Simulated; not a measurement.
# O6Ti2La2, r2SCAN: a self-consistent calculation at fixed positions

Program: an electronic-structure code (development build), plane waves with its own PAW datasets. The cell matches entry 4124868 of the Crystallography Open Database, at 1.047 times its volume per atom.

## Input

Lengths are in Å, energies in eV and positions fractional. Keys for the starting density, mixing and convergence are left out.

```yaml
crystal:
  lattice:
    - [3.98026257, 0.0, 0.0]
    - [0.0, 3.98026257, 0.0]
    - [0.0, 0.0, 7.96052513]
  atoms:
    - { symbol: O, position: [0.5, 0.5, 0.0] }
    - { symbol: O, position: [0.5, 0.5, 0.5] }
    - { symbol: O, position: [0.0, 0.5, 0.25] }
    - { symbol: O, position: [0.0, 0.5, 0.75] }
    - { symbol: O, position: [0.5, 0.0, 0.25] }
    - { symbol: O, position: [0.5, 0.0, 0.75] }
    - { symbol: Ti, position: [0.5, 0.5, 0.25], spin: 1.0 }
    - { symbol: Ti, position: [0.5, 0.5, 0.75], spin: 1.0 }
    - { symbol: La, position: [0.0, 0.0, 0.0] }
    - { symbol: La, position: [0.0, 0.0, 0.5] }
kpoints:
  mp_grid: { grid: [5, 5, 3], shift: [0.0, 0.0, 0.5] }
magnetization:
  spin_polarized: true
scf:
  occupations: { method: gaussian, width: 0.02 }
hamiltonian:
  pseudopotentials: { kind: paw }
  xc: r2scan
basis:
  ecutwfc: 500
```

## Result

- Free energy: -20968.6912 eV per cell, -2096.8691 eV per atom (its zero depends on the PAW datasets)
- Energy extrapolated to zero smearing: -20968.6909 eV per cell
- Valence electrons: 82
- k-points at the start of the run: 12
- Spin: collinear
- Total spin moment of the cell: about 1.3 μB

Electrons near each atom are the smooth valence density's integral over a sphere (radii in Å: O 0.95, Ti 1.40, La 1.40). The spheres may overlap, only waves up to 11 Å⁻¹ are summed, and the values aren't ionic charges. The spin moments are the program's own, from other spheres that don't overlap.

| Atom | Electrons | Spin moment, μB |
|---|---|---|
| O 1 | 5.75 | -0.01 |
| O 2 | 5.75 | -0.01 |
| O 3 | 5.76 | 0.00 |
| O 4 | 5.76 | 0.00 |
| O 5 | 5.76 | 0.00 |
| O 6 | 5.76 | 0.00 |
| Ti 7 | 11.91 | 0.34 |
| Ti 8 | 11.91 | 0.34 |
| La 9 | 8.07 | 0.09 |
| La 10 | 8.07 | 0.09 |

Long-wave Fourier components of the smooth valence density, as its integral over the cell times exp(-iG·r), in electrons:

| h k l | d, Å | Re | Im |
|---|---|---|---|
| 0 1 0 | 3.980 | -16.1 | 0.00 |
| 1 0 0 | 3.980 | -16.1 | 0.00 |
| 0 0 2 | 3.980 | -16.1 | 0.00 |
| 1 1 0 | 2.814 | 12.2 | 0.00 |
| 1 -1 0 | 2.814 | 12.2 | 0.00 |
| 0 1 2 | 2.814 | 12.2 | 0.00 |
| 0 1 -2 | 2.814 | 12.2 | 0.00 |
| 1 0 2 | 2.814 | 12.2 | 0.00 |
| 1 0 -2 | 2.814 | 12.2 | 0.00 |
| 1 1 2 | 2.298 | 15.0 | 0.00 |
| 1 1 -2 | 2.298 | 15.0 | 0.00 |
| 1 -1 2 | 2.298 | 15.0 | 0.00 |
| 1 -1 -2 | 2.298 | 15.0 | 0.00 |
| 0 2 0 | 1.990 | 30.4 | 0.00 |

This state isn't known to be the ground state.
